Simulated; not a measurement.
# Tl2S4Cr2, BLYP: a self-consistent calculation at fixed positions

Program: an electronic-structure code (development build), plane waves with its own PAW datasets. The cell is a slab in vacuum. It was generated, and needn't be a real material.

## Input

Lengths are in Å, energies in eV and positions fractional. Keys for the starting density, mixing and convergence are left out.

```yaml
crystal:
  lattice:
    - [3.489146, 0.0, 0.0]
    - [1.803628, -7.286357, 0.0]
    - [0.0, 0.0, 21.89315143]
  atoms:
    - { symbol: Tl, position: [0.112769, 0.519891, 0.45318516] }
    - { symbol: Tl, position: [0.515783, 0.625026, 0.61044155] }
    - { symbol: S, position: [0.815204, 0.206277, 0.41601724] }
    - { symbol: S, position: [0.281497, 0.263802, 0.54919229] }
    - { symbol: Cr, position: [0.483924, 0.051113, 0.47814232] }
    - { symbol: Cr, position: [0.838791, 0.104847, 0.61175073] }
    - { symbol: S, position: [0.33573, 0.851602, 0.38824927] }
    - { symbol: S, position: [0.98967, 0.882177, 0.51911885] }
kpoints:
  mp_grid: { grid: [5, 3, 1], shift: [0.0, 0.5, 0.0] }
magnetization:
  spin_polarized: false
scf:
  occupations: { method: fermi_dirac }
  lower_state_search: "off"
hamiltonian:
  pseudopotentials: { kind: paw }
  xc: blyp
efield:
  axis: 3
  dipole_correction: true
  amplitude: 0.287
basis:
  ecutwfc: 420
```

## Result

- Free energy: -33337.6365 eV per cell, -4167.2046 eV per atom (its zero depends on the PAW datasets)
- Energy extrapolated to zero smearing: -33337.4143 eV per cell
- Valence electrons: 78
- k-points at the start of the run: 8
- Spin: not polarised

Electrons near each atom are the smooth valence density's integral over a sphere (radii in Å: Tl 1.40, S 1.32, Cr 1.40). The spheres may overlap, only waves up to 11 Å⁻¹ are summed, and the values aren't ionic charges.

| Atom | Electrons |
|---|---|
| Tl 1 | 11.22 |
| Tl 2 | 11.15 |
| S 3 | 5.20 |
| S 4 | 5.41 |
| Cr 5 | 13.73 |
| Cr 6 | 12.90 |
| S 7 | 4.98 |
| S 8 | 5.45 |

Long-wave Fourier components of the smooth valence density, as its integral over the cell times exp(-iG·r), in electrons:

| h k l | d, Å | Re | Im |
|---|---|---|---|
| 0 0 1 | 21.893 | -67.5 | 7.10 |
| 0 0 2 | 10.947 | 41.4 | -8.93 |
| 0 0 3 | 7.298 | -12.2 | 3.46 |
| 0 1 0 | 7.286 | 11.0 | -4.95 |
| 0 1 1 | 6.913 | -8.65 | 5.66 |
| 0 1 -1 | 6.913 | -11.0 | 4.45 |
| 0 1 2 | 6.066 | 5.40 | -6.48 |
| 0 1 -2 | 6.066 | 8.51 | -3.54 |
| 0 0 4 | 5.473 | -8.01 | 7.03 |
| 0 1 3 | 5.156 | -3.27 | 6.60 |
| 0 1 -3 | 5.156 | -5.02 | 1.71 |
| 0 0 5 | 4.379 | 13.7 | -17.6 |
| 0 1 4 | 4.376 | 3.50 | -5.19 |
| 0 1 -4 | 4.376 | 2.50 | 0.72 |

This state isn't known to be the ground state.
